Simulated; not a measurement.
# Li2Ni2Dy4, PBE: a self-consistent calculation at fixed positions

Program: an electronic-structure code (development build), plane waves with its own PAW datasets. The cell is a known structure type with other elements put in, at an estimated volume. It was generated, and needn't be a real material.

## Input

Lengths are in Å, energies in eV and positions fractional. Keys for the starting density, mixing and convergence are left out.

```yaml
crystal:
  lattice:
    - [5.64579968, 0.0, 0.0]
    - [0.0, 7.095005, 0.0]
    - [0.0, 0.0, 3.46502578]
  atoms:
    - { symbol: Li, position: [0.25, 0.111, 0.25] }
    - { symbol: Li, position: [0.75, 0.889, 0.75] }
    - { symbol: Ni, position: [0.25, 0.6324, 0.25], spin: 2.0 }
    - { symbol: Ni, position: [0.75, 0.3676, 0.75], spin: -2.0 }
    - { symbol: Dy, position: [0.75, 0.1406, 0.25], spin: 5.0 }
    - { symbol: Dy, position: [0.25, 0.8594, 0.75], spin: -5.0 }
    - { symbol: Dy, position: [0.75, 0.5993, 0.25], spin: 5.0 }
    - { symbol: Dy, position: [0.25, 0.4007, 0.75], spin: -5.0 }
kpoints:
  mp_grid: { grid: [3, 3, 5], shift: [0.5, 0.5, 0.5] }
magnetization:
  spin_polarized: true
scf:
  occupations: { method: fermi_dirac }
hamiltonian:
  pseudopotentials: { kind: paw }
  xc: pbe
basis:
  ecutwfc: 420
```

## Result

- Free energy: -54505.0856 eV per cell, -6813.1357 eV per atom (its zero depends on the PAW datasets)
- Energy extrapolated to zero smearing: -54504.7522 eV per cell
- Valence electrons: 122
- k-points at the start of the run: 23 (the crystal's symmetry wasn't imposed)
- Spin: collinear
- Total spin moment of the cell: about 0.0 μB

Electrons near each atom are the smooth valence density's integral over a sphere (radii in Å: Li 1.40, Ni 1.38, Dy 1.40). The spheres may overlap, only waves up to 11 Å⁻¹ are summed, and the values aren't ionic charges. The spin moments are the program's own, from other spheres that don't overlap.

| Atom | Electrons | Spin moment, μB |
|---|---|---|
| Li 1 | 3.15 | -0.01 |
| Li 2 | 3.15 | 0.01 |
| Ni 3 | 18.26 | -0.01 |
| Ni 4 | 18.26 | 0.01 |
| Dy 5 | 18.22 | 4.64 |
| Dy 6 | 18.22 | -4.64 |
| Dy 7 | 18.16 | 4.69 |
| Dy 8 | 18.16 | -4.69 |

Long-wave Fourier components of the smooth valence density, as its integral over the cell times exp(-iG·r), in electrons:

| h k l | d, Å | Re | Im |
|---|---|---|---|
| 0 1 0 | 7.095 | -25.3 | 0.00 |
| 1 1 0 | 4.418 | 26.3 | 0.00 |
| 1 -1 0 | 4.418 | -26.3 | 0.00 |
| 0 2 0 | 3.547 | 1.44 | 0.00 |
| 0 1 1 | 3.114 | 13.4 | 0.00 |
| 0 1 -1 | 3.114 | -13.4 | 0.00 |
| 1 2 0 | 3.004 | 17.8 | 0.00 |
| 1 -2 0 | 3.004 | -17.8 | 0.00 |
| 1 0 1 | 2.953 | 19.1 | 0.00 |
| 1 0 -1 | 2.953 | -19.1 | 0.00 |
| 2 0 0 | 2.823 | -77.8 | -0.01 |
| 1 1 1 | 2.726 | 10.7 | 0.00 |
| 1 1 -1 | 2.726 | -10.7 | -0.01 |
| 1 -1 1 | 2.726 | 10.7 | 0.01 |

This state isn't known to be the ground state. An open f shell has many self-consistent states, and a run often ends in a higher one.
